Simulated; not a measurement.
# ZnMgSb, a composed functional: a self-consistent calculation at fixed positions

Program: an electronic-structure code (development build), plane waves with its own PAW datasets. The cell is a known structure type with other elements put in, then strained and with its atoms displaced. It was generated, and needn't be a real material.

## Input

Lengths are in Å, energies in eV and positions fractional. Keys for the starting density, mixing and convergence are left out.

```yaml
crystal:
  lattice:
    - [0.000237, 3.292788, 3.292551]
    - [3.292855, -0.00039, 3.293177]
    - [3.292878, 3.293437, -0.000412]
  atoms:
    - { symbol: Zn, position: [0.263996, 0.230518, 0.249936] }
    - { symbol: Mg, position: [0.49564, 0.497401, 0.513019] }
    - { symbol: Sb, position: [0.011586, 0.994631, 0.983225] }
kpoints:
  mp_grid: { grid: [5, 5, 5], shift: [0.0, 0.0, 0.0] }
magnetization:
  spin_polarized: false
scf:
  occupations: { method: fermi_dirac }
  lower_state_search: "off"
hamiltonian:
  pseudopotentials: { kind: paw }
  xc: { exchange: rpw86, correlation: lda }
basis:
  ecutwfc: 420
```

## Result

- Free energy: -11920.8547 eV per cell, -3973.6182 eV per atom (its zero depends on the PAW datasets)
- Energy extrapolated to zero smearing: -11920.8273 eV per cell
- Valence electrons: 37
- k-points at the start of the run: 63
- Spin: not polarised

Electrons near each atom are the smooth valence density's integral over a sphere (radii in Å: Zn 1.40, Mg 1.40, Sb 1.40). The spheres may overlap, only waves up to 11 Å⁻¹ are summed, and the values aren't ionic charges.

| Atom | Electrons |
|---|---|
| Zn 1 | 11.33 |
| Mg 2 | 8.83 |
| Sb 3 | 13.12 |

Long-wave Fourier components of the smooth valence density, as its integral over the cell times exp(-iG·r), in electrons:

| h k l | d, Å | Re | Im |
|---|---|---|---|
| 0 0 1 | 3.803 | 2.77 | -7.75 |
| 0 1 0 | 3.803 | 3.96 | -9.21 |
| 1 1 1 | 3.802 | 2.45 | 10.5 |
| 1 0 0 | 3.802 | 1.94 | -10.5 |
| 1 0 1 | 3.293 | 8.09 | 0.69 |
| 1 1 0 | 3.293 | 8.06 | -0.36 |
| 0 1 1 | 3.293 | 8.03 | -0.25 |
| 0 1 -1 | 2.329 | 20.3 | 1.00 |
| 1 1 2 | 2.329 | 20.2 | 0.68 |
| 1 2 1 | 2.329 | 20.3 | 1.68 |
| 1 -1 0 | 2.328 | 20.2 | -2.16 |
| 1 0 -1 | 2.328 | 20.2 | -1.17 |
| 2 1 1 | 2.328 | 20.4 | -0.49 |
| 1 0 2 | 1.986 | 0.59 | 7.82 |

This state isn't known to be the ground state.
